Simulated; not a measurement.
# Ni2SrSb2, HSE06: a self-consistent calculation at fixed positions

Program: an electronic-structure code (development build), plane waves with its own PAW datasets. The cell is strained, with displaced atoms. It was generated, and needn't be a real material.

## Input

Lengths are in Å, energies in eV and positions fractional. Keys for the starting density, mixing and convergence are left out.

```yaml
crystal:
  lattice:
    - [-0.025414, 4.388804, 0.018022]
    - [4.444557, -0.025414, -0.022472]
    - [2.236719, 2.159923, -5.36204]
  atoms:
    - { symbol: Ni, position: [0.736067, 0.361018, 0.480106] }
    - { symbol: Ni, position: [0.246847, 0.715885, 0.520713] }
    - { symbol: Sr, position: [0.030876, 0.004629, 0.006638] }
    - { symbol: Sb, position: [0.34598, 0.357132, 0.249598] }
    - { symbol: Sb, position: [0.598905, 0.642123, 0.761664] }
kpoints:
  mp_grid: { grid: [3, 3, 2], shift: [0, 0, 0] }
magnetization:
  spin_polarized: false
scf:
  occupations: { method: fermi_dirac, width: 0.0151 }
hamiltonian:
  pseudopotentials: { kind: paw }
  xc: hse06
basis:
  ecutwfc: 420
```

## Result

The hybrid ran on the mesh above. Its free energy and density were then corrected to a 5×5×4 mesh, by adding the change that a PBE run showed between the two meshes.

- Free energy: -28201.6898 eV per cell, -5640.3380 eV per atom (its zero depends on the PAW datasets)
- Valence electrons: 76
- k-points at the start of the run: 10
- Spin: not polarised

Electrons near each atom are the smooth valence density's integral over a sphere (radii in Å: Ni 1.38, Sr 1.40, Sb 1.40). The spheres may overlap, only waves up to 11 Å⁻¹ are summed, and the values aren't ionic charges.

| Atom | Electrons |
|---|---|
| Ni 1 | 17.72 |
| Ni 2 | 17.69 |
| Sr 3 | 8.08 |
| Sb 4 | 13.35 |
| Sb 5 | 13.38 |

Long-wave Fourier components of the smooth valence density, as the integral over the cell of the density times exp(-iG·r), in electrons:

| h k l | d, Å | Re | Im |
|---|---|---|---|
| 0 0 1 | 5.359 | -24.2 | -0.26 |
| 0 1 1 | 4.120 | -1.74 | -2.27 |
| 0 1 0 | 4.091 | -20.7 | 3.06 |
| 1 0 0 | 4.073 | -10.0 | -3.92 |
| 1 0 1 | 4.050 | -5.02 | -3.44 |
| 1 -1 0 | 3.141 | -0.81 | -4.90 |
| 1 1 1 | 3.105 | -3.77 | 6.35 |
| 0 1 2 | 2.798 | 8.44 | 0.19 |
| 1 0 -1 | 2.782 | 12.8 | 1.58 |
| 0 1 -1 | 2.771 | 30.7 | -2.92 |
| 1 0 2 | 2.760 | 7.00 | -0.41 |
| 1 -1 -1 | 2.725 | 29.6 | 7.15 |
| 1 -1 1 | 2.695 | 23.1 | 5.13 |
| 1 1 2 | 2.688 | 32.0 | -5.80 |

This state isn't known to be the ground state. Spin polarisation was switched off, and a magnetic state may lie much lower.
